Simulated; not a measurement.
# Co2, a composed functional: a self-consistent calculation at fixed positions

Program: an electronic-structure code (development build), plane waves with its own PAW datasets. The cell is a known structure type with other elements put in, then strained and with its atoms displaced. It was generated, and needn't be a real material.

## Input

Lengths are in Å, energies in eV and positions fractional. Keys for the starting density, mixing and convergence are left out.

```yaml
crystal:
  lattice:
    - [2.823177, -0.039663, -0.032507]
    - [-0.039663, 2.668078, 0.021362]
    - [-0.032507, 0.021362, 2.746262]
  atoms:
    - { symbol: Co, position: [0.018536, 0.02443, 0.00369] }
    - { symbol: Co, position: [0.484257, 0.45325, 0.508108] }
kpoints:
  mp_grid: { grid: [6, 7, 7], shift: [0.0, 0.0, 0.0] }
magnetization:
  spin_polarized: false
scf:
  occupations: { method: tetrahedron }
  lower_state_search: "off"
hamiltonian:
  pseudopotentials: { kind: paw }
  xc: { exchange: { slater: 0.41, rpw86: 0.59 }, correlation: lyp }
basis:
  ecutwfc: 420
```

## Result

- Free energy: -10207.3055 eV per cell, -5103.6527 eV per atom (its zero depends on the PAW datasets)
- Valence electrons: 34
- k-points at the start of the run: 148
- Spin: not polarised

Electrons near each atom are the smooth valence density's integral over a sphere (radii in Å: Co 1.39). The spheres may overlap, only waves up to 11 Å⁻¹ are summed, and the values aren't ionic charges.

| Atom | Electrons |
|---|---|
| Co 1 | 17.25 |
| Co 2 | 17.25 |

Long-wave Fourier components of the smooth valence density, as its integral over the cell times exp(-iG·r), in electrons:

| h k l | d, Å | Re | Im |
|---|---|---|---|
| 1 0 0 | 2.822 | -0.02 | -2.64 |
| 0 0 1 | 2.745 | 0.01 | 0.34 |
| 0 1 0 | 2.667 | 0.37 | -5.26 |
| 1 0 -1 | 1.991 | 18.8 | 0.53 |
| 1 -1 0 | 1.967 | 18.6 | -1.47 |
| 1 0 1 | 1.946 | 18.5 | -0.85 |
| 0 1 1 | 1.928 | 18.1 | 0.60 |
| 1 1 0 | 1.911 | 17.3 | 1.06 |
| 0 1 -1 | 1.899 | 17.6 | 1.89 |
| 1 -1 -1 | 1.620 | 0.07 | 1.58 |
| 1 -1 1 | 1.579 | 0.23 | 1.93 |
| 1 1 -1 | 1.572 | 0.50 | -5.02 |
| 1 1 1 | 1.565 | 0.11 | -4.63 |
| 2 0 0 | 1.411 | 12.7 | -0.22 |

This state isn't known to be the ground state.
